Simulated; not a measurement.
# Er2S4Tl2, PBE +U: a self-consistent calculation at fixed positions

Program: an electronic-structure code (development build), plane waves with its own PAW datasets. The cell matches entry 1527313 of the Crystallography Open Database, at 0.961 times its volume per atom.

## Input

Lengths are in Å, energies in eV and positions fractional. Keys for the starting density, mixing and convergence are left out.

```yaml
crystal:
  lattice:
    - [1.95421412, 1.12826387, 7.38072285]
    - [-1.95421412, 1.12826387, 7.38072285]
    - [0.0, -4.51305547, 14.7614457]
  atoms:
    - { symbol: Er, position: [0.0, 0.0, 0.0], spin: 3.0 }
    - { symbol: Er, position: [0.0, 0.0, 0.5], spin: -3.0 }
    - { symbol: S, position: [0.27, 0.27, 0.135] }
    - { symbol: S, position: [0.27, 0.27, 0.635] }
    - { symbol: S, position: [0.73, 0.73, 0.365] }
    - { symbol: S, position: [0.73, 0.73, 0.865] }
    - { symbol: Tl, position: [0.5, 0.5, 0.25] }
    - { symbol: Tl, position: [0.5, 0.5, 0.75] }
kpoints:
  mp_grid: { grid: [5, 5, 3], shift: [0.0, 0.0, 0.0] }
magnetization:
  spin_polarized: true
scf:
  occupations: { method: gaussian, width: 0.0275 }
hamiltonian:
  pseudopotentials: { kind: paw }
  xc: pbe
  hubbard:
    projectors: all-electron-ortho-atomic
    sites: [{ species: Er, l: f, u_eff: 4.66 }]
basis:
  ecutwfc: 420
```

## Result

- Free energy: -50681.1554 eV per cell, -6335.1444 eV per atom (its zero depends on the PAW datasets)
- Energy extrapolated to zero smearing: -50681.1554 eV per cell
- Valence electrons: 94
- k-points at the start of the run: 38 (the crystal's symmetry wasn't imposed)
- Spin: collinear
- Total spin moment of the cell: about 0.0 μB

Electrons near each atom are the smooth valence density's integral over a sphere (radii in Å: Er 1.40, S 1.32, Tl 1.40). The spheres may overlap, only waves up to 11 Å⁻¹ are summed, and the values aren't ionic charges. The spin moments are the program's own, from other spheres that don't overlap.

| Atom | Electrons | Spin moment, μB |
|---|---|---|
| Er 1 | 19.93 | 2.96 |
| Er 2 | 19.93 | -2.96 |
| S 3 | 5.43 | 0.00 |
| S 4 | 5.43 | 0.00 |
| S 5 | 5.43 | 0.00 |
| S 6 | 5.43 | 0.00 |
| Tl 7 | 11.16 | 0.00 |
| Tl 8 | 11.16 | 0.00 |

Long-wave Fourier components of the smooth valence density, as its integral over the cell times exp(-iG·r), in electrons:

| h k l | d, Å | Re | Im |
|---|---|---|---|
| 1 1 2 | 7.381 | 25.1 | 0.00 |
| 2 2 4 | 3.690 | 38.5 | 0.00 |
| 0 1 0 | 3.346 | 13.6 | 0.00 |
| 1 0 0 | 3.346 | 13.6 | 0.00 |
| 0 0 2 | 3.346 | 13.6 | 0.00 |
| 0 1 2 | 3.237 | 33.3 | 0.00 |
| 1 0 2 | 3.237 | 33.3 | 0.00 |
| 1 1 0 | 3.237 | 33.3 | 0.00 |
| 1 2 2 | 2.888 | 50.1 | 0.00 |
| 2 1 2 | 2.888 | 50.1 | 0.00 |
| 1 1 4 | 2.888 | 50.1 | 0.00 |
| 1 2 4 | 2.689 | 9.27 | 0.00 |
| 2 1 4 | 2.689 | 9.27 | 0.00 |
| 2 2 2 | 2.689 | 9.26 | 0.00 |

This state isn't known to be the ground state. An open f shell has many self-consistent states, and a run often ends in a higher one.
